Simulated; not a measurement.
# MnO6MoBa2, r2SCAN +U: a self-consistent calculation at fixed positions

Program: an electronic-structure code (development build), plane waves with its own PAW datasets. The cell matches entry 1533568 of the Crystallography Open Database, at 0.965 times its volume per atom.

## Input

Lengths are in Å, energies in eV and positions fractional. Keys for the starting density, mixing and convergence are left out.

```yaml
crystal:
  lattice:
    - [0.0, 4.03539062, 4.03539062]
    - [4.03539062, 0.0, 4.03539062]
    - [4.03539062, 4.03539062, 0.0]
  atoms:
    - { symbol: Mn, position: [0.0, 0.0, 0.0] }
    - { symbol: O, position: [0.7357, 0.2643, 0.2643] }
    - { symbol: O, position: [0.2643, 0.7357, 0.2643] }
    - { symbol: O, position: [0.2643, 0.7357, 0.7357] }
    - { symbol: O, position: [0.7357, 0.2643, 0.7357] }
    - { symbol: O, position: [0.2643, 0.2643, 0.7357] }
    - { symbol: O, position: [0.7357, 0.7357, 0.2643] }
    - { symbol: Mo, position: [0.5, 0.5, 0.5] }
    - { symbol: Ba, position: [0.25, 0.25, 0.25] }
    - { symbol: Ba, position: [0.75, 0.75, 0.75] }
kpoints:
  mp_grid: { grid: [4, 4, 4], shift: [0.0, 0.0, 0.0] }
magnetization:
  spin_polarized: true
scf:
  occupations: { method: fermi_dirac }
hamiltonian:
  pseudopotentials: { kind: paw }
  xc: r2scan
  hubbard:
    projectors: all-electron-ortho-atomic
    sites:
      - { species: Mn, l: d, u: 2.57, j: 0.95 }
      - { species: Mo, l: d, u: 3.77, j: 0.57 }
basis:
  ecutwfc: 500
```

## Result

- Free energy: -24218.9572 eV per cell, -2421.8957 eV per atom (its zero depends on the PAW datasets)
- Energy extrapolated to zero smearing: -24218.9545 eV per cell
- Valence electrons: 85
- k-points at the start of the run: 8
- Spin: collinear
- Total spin moment of the cell: about 5.0 μB

Electrons near each atom are the smooth valence density's integral over a sphere (radii in Å: Mn 1.40, O 0.95, Mo 1.40, Ba 1.40). The spheres may overlap, only waves up to 11 Å⁻¹ are summed, and the values aren't ionic charges. The spin moments are the program's own, from other spheres that don't overlap.

| Atom | Electrons | Spin moment, μB |
|---|---|---|
| Mn 1 | 14.31 | 4.16 |
| O 2 | 5.79 | 0.03 |
| O 3 | 5.79 | 0.03 |
| O 4 | 5.79 | 0.03 |
| O 5 | 5.79 | 0.03 |
| O 6 | 5.79 | 0.03 |
| O 7 | 5.79 | 0.03 |
| Mo 8 | 13.90 | 0.08 |
| Ba 9 | 7.41 | 0.00 |
| Ba 10 | 7.41 | 0.00 |

Long-wave Fourier components of the smooth valence density, as its integral over the cell times exp(-iG·r), in electrons:

| h k l | d, Å | Re | Im |
|---|---|---|---|
| 0 0 1 | 4.660 | -0.76 | 0.00 |
| 0 1 0 | 4.660 | -0.76 | 0.00 |
| 1 0 0 | 4.660 | -0.76 | 0.00 |
| 1 1 1 | 4.660 | -0.76 | 0.00 |
| 0 1 1 | 4.035 | 21.4 | 0.00 |
| 1 0 1 | 4.035 | 21.4 | 0.00 |
| 1 1 0 | 4.035 | 21.4 | 0.00 |
| 1 2 1 | 2.853 | 14.8 | 0.00 |
| 2 1 1 | 2.853 | 14.8 | 0.00 |
| 0 1 -1 | 2.853 | 14.8 | 0.00 |
| 1 0 -1 | 2.853 | 14.8 | 0.00 |
| 1 1 2 | 2.853 | 14.8 | 0.00 |
| 1 -1 0 | 2.853 | 14.8 | 0.00 |
| 0 1 2 | 2.433 | 3.89 | 0.00 |

This state isn't known to be the ground state.
